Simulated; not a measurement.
# Ge2I4Ga2MnCo, PBE: a self-consistent calculation at fixed positions

Program: an electronic-structure code (development build), plane waves with its own PAW datasets. The cell is a stack of two films. It was generated, and needn't be a real material.

## Input

Lengths are in Å, energies in eV and positions fractional. Keys for the starting density, mixing and convergence are left out.

```yaml
crystal:
  lattice:
    - [4.230544, -0.008992, -0.026269]
    - [2.107482, 3.647763, -0.030957]
    - [-0.111415, -0.087286, 17.515649]
  atoms:
    - { symbol: Ge, position: [0.679575, 0.897152, 0.186974] }
    - { symbol: Ge, position: [0.829257, 0.62792, 0.580659] }
    - { symbol: I, position: [0.090335, 0.04139, 0.107342] }
    - { symbol: I, position: [0.077458, 0.077714, 0.486652] }
    - { symbol: I, position: [0.087712, 0.999046, 0.294638] }
    - { symbol: I, position: [0.132479, 0.013977, 0.669202] }
    - { symbol: Ga, position: [0.732633, 0.582676, 0.825542] }
    - { symbol: Ga, position: [0.441499, 0.209316, 0.910588] }
    - { symbol: Mn, position: [0.180115, 0.910293, 0.878085] }
    - { symbol: Co, position: [0.750802, 0.571349, 0.946998] }
kpoints:
  mp_grid: { grid: [5, 5, 1], shift: [0.0, 0.0, 0.5] }
magnetization:
  spin_polarized: false
scf:
  occupations: { method: fermi_dirac }
  lower_state_search: "off"
hamiltonian:
  pseudopotentials: { kind: paw }
  xc: pbe
basis:
  ecutwfc: 420
```

## Result

- Free energy: -55227.0218 eV per cell, -5522.7022 eV per atom (its zero depends on the PAW datasets)
- Energy extrapolated to zero smearing: -55226.8482 eV per cell
- Valence electrons: 154
- k-points at the start of the run: 13
- Spin: not polarised

Electrons near each atom are the smooth valence density's integral over a sphere (radii in Å: Ge 1.40, I 1.40, Ga 1.40, Mn 1.40, Co 1.39). The spheres may overlap, only waves up to 11 Å⁻¹ are summed, and the values aren't ionic charges.

| Atom | Electrons |
|---|---|
| Ge 1 | 12.79 |
| Ge 2 | 12.71 |
| I 3 | 15.19 |
| I 4 | 15.16 |
| I 5 | 15.12 |
| I 6 | 15.09 |
| Ga 7 | 12.37 |
| Ga 8 | 12.47 |
| Mn 9 | 14.82 |
| Co 10 | 16.77 |

Long-wave Fourier components of the smooth valence density, as its integral over the cell times exp(-iG·r), in electrons:

| h k l | d, Å | Re | Im |
|---|---|---|---|
| 0 0 1 | 17.514 | 20.2 | 14.7 |
| 0 0 2 | 8.757 | 6.56 | 7.23 |
| 0 0 3 | 5.838 | -20.4 | 42.3 |
| 0 0 4 | 4.378 | -23.9 | 13.2 |
| 1 0 0 | 3.668 | 33.3 | 1.76 |
| 1 1 0 | 3.654 | 5.99 | -51.5 |
| 0 1 0 | 3.652 | 37.5 | 12.0 |
| 1 0 -1 | 3.594 | -17.6 | 14.5 |
| 1 1 -1 | 3.588 | -20.7 | 6.97 |
| 1 0 1 | 3.585 | -22.5 | 3.10 |
| 0 1 -1 | 3.582 | -2.50 | 27.3 |
| 0 1 1 | 3.568 | -11.7 | -20.1 |
| 1 1 1 | 3.566 | 7.53 | -7.20 |
| 0 0 5 | 3.503 | -33.9 | -0.82 |

This state isn't known to be the ground state.
